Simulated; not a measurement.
# Rh4Pr2, r2SCAN: a self-consistent calculation at fixed positions

Program: an electronic-structure code (development build), plane waves with its own PAW datasets. The cell is a known structure type with other elements put in, at an estimated volume. It was generated, and needn't be a real material.

## Input

Lengths are in Å, energies in eV and positions fractional. Keys for the starting density, mixing and convergence are left out.

```yaml
crystal:
  lattice:
    - [0.0, 3.808012, 3.808012]
    - [3.808012, 0.0, 3.808012]
    - [3.808012, 3.808012, 0.0]
  atoms:
    - { symbol: Rh, position: [0.625, 0.625, 0.625] }
    - { symbol: Rh, position: [0.125, 0.625, 0.625] }
    - { symbol: Rh, position: [0.625, 0.625, 0.125] }
    - { symbol: Rh, position: [0.625, 0.125, 0.625] }
    - { symbol: Pr, position: [0.0, 0.0, 0.0] }
    - { symbol: Pr, position: [0.25, 0.25, 0.25] }
kpoints:
  mp_grid: { grid: [4, 4, 4], shift: [0.0, 0.0, 0.0] }
magnetization:
  spin_polarized: false
scf:
  occupations: { method: gaussian, width: 0.1151 }
  lower_state_search: "off"
hamiltonian:
  pseudopotentials: { kind: paw }
  xc: r2scan
basis:
  ecutwfc: 500
```

## Result

- Free energy: -39560.3029 eV per cell, -6593.3838 eV per atom (its zero depends on the PAW datasets)
- Energy extrapolated to zero smearing: -39560.2364 eV per cell
- Valence electrons: 94
- k-points at the start of the run: 8
- Spin: not polarised

Electrons near each atom are the smooth valence density's integral over a sphere (radii in Å: Rh 1.40, Pr 1.40). The spheres may overlap, only waves up to 11 Å⁻¹ are summed, and the values aren't ionic charges.

| Atom | Electrons |
|---|---|
| Rh 1 | 16.37 |
| Rh 2 | 16.37 |
| Rh 3 | 16.37 |
| Rh 4 | 16.37 |
| Pr 5 | 10.50 |
| Pr 6 | 10.50 |

Long-wave Fourier components of the smooth valence density, as its integral over the cell times exp(-iG·r), in electrons:

| h k l | d, Å | Re | Im |
|---|---|---|---|
| 0 0 1 | 4.397 | -10.8 | 10.8 |
| 0 1 0 | 4.397 | -10.8 | 10.8 |
| 1 0 0 | 4.397 | -10.8 | 10.8 |
| 1 1 1 | 4.397 | -10.8 | -10.8 |
| 0 1 -1 | 2.693 | 9.23 | 0.00 |
| 1 0 -1 | 2.693 | 9.23 | 0.00 |
| 1 1 2 | 2.693 | 9.23 | 0.00 |
| 1 2 1 | 2.693 | 9.23 | 0.00 |
| 1 -1 0 | 2.693 | 9.23 | 0.00 |
| 2 1 1 | 2.693 | 9.23 | 0.00 |
| 0 1 2 | 2.296 | 14.9 | 14.9 |
| 0 2 1 | 2.296 | 14.9 | 14.9 |
| 1 0 2 | 2.296 | 14.9 | 14.9 |
| 1 1 -1 | 2.296 | 14.9 | -14.9 |

This state isn't known to be the ground state.
